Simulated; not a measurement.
# LiN, a composed functional: a self-consistent calculation at fixed positions

Program: an electronic-structure code (development build), plane waves with its own PAW datasets. The system is an isolated atom, molecule or cluster in a periodic box.

## Input

Lengths are in Å, energies in eV and positions fractional. Keys for the starting density, mixing and convergence are left out.

```yaml
crystal:
  lattice:
    - [11.26757, 0.0, 0.0]
    - [0.0, 11.052129, 0.0]
    - [0.0, 0.0, 9.560286]
  atoms:
    - { symbol: Li, position: [0.707454, 0.031591, 0.256462] }
    - { symbol: "N", position: [0.595942, 0.886397, 0.212773] }
kpoints:
  mp_grid: { grid: [1, 1, 1], shift: [0.0, 0.0, 0.0] }
magnetization:
  spin_polarized: false
scf:
  occupations: { method: fermi_dirac }
  lower_state_search: "off"
hamiltonian:
  pseudopotentials: { kind: paw }
  xc: { exchange: { rpbe: 0.76, b88: 0.24 }, correlation: vwn5 }
basis:
  ecutwfc: 420
```

## Result

- Free energy: -594.7893 eV per cell, -297.3947 eV per atom (its zero depends on the PAW datasets)
- Energy extrapolated to zero smearing: -594.6207 eV per cell
- Valence electrons: 8
- k-points at the start of the run: 1
- Spin: not polarised

Electrons near each atom are the smooth valence density's integral over a sphere (radii in Å: Li 1.40, N 1.02). The spheres may overlap, only waves up to 11 Å⁻¹ are summed, and the values aren't ionic charges.

| Atom | Electrons |
|---|---|
| Li 1 | 2.43 |
| N 2 | 4.25 |

Long-wave Fourier components of the smooth valence density, as its integral over the cell times exp(-iG·r), in electrons:

| h k l | d, Å | Re | Im |
|---|---|---|---|
| 1 0 0 | 11.268 | -5.10 | 5.27 |
| 0 1 0 | 11.052 | 6.34 | 3.13 |
| 0 0 1 | 9.560 | 1.16 | -7.44 |
| 1 1 0 | 7.890 | -5.39 | 1.69 |
| 1 -1 0 | 7.890 | -2.29 | 7.00 |
| 1 0 1 | 7.290 | 3.99 | 5.30 |
| 1 0 -1 | 7.290 | -5.89 | -4.10 |
| 0 1 1 | 7.231 | 3.67 | -5.15 |
| 0 1 -1 | 7.231 | -2.03 | 6.70 |
| 1 1 1 | 6.085 | 0.57 | 4.77 |
| 1 1 -1 | 6.085 | -2.76 | -5.15 |
| 1 -1 1 | 6.085 | 6.28 | 3.19 |
| 1 -1 -1 | 6.085 | -6.78 | -1.13 |
| 2 0 0 | 5.634 | -0.12 | -5.61 |

This state isn't known to be the ground state.
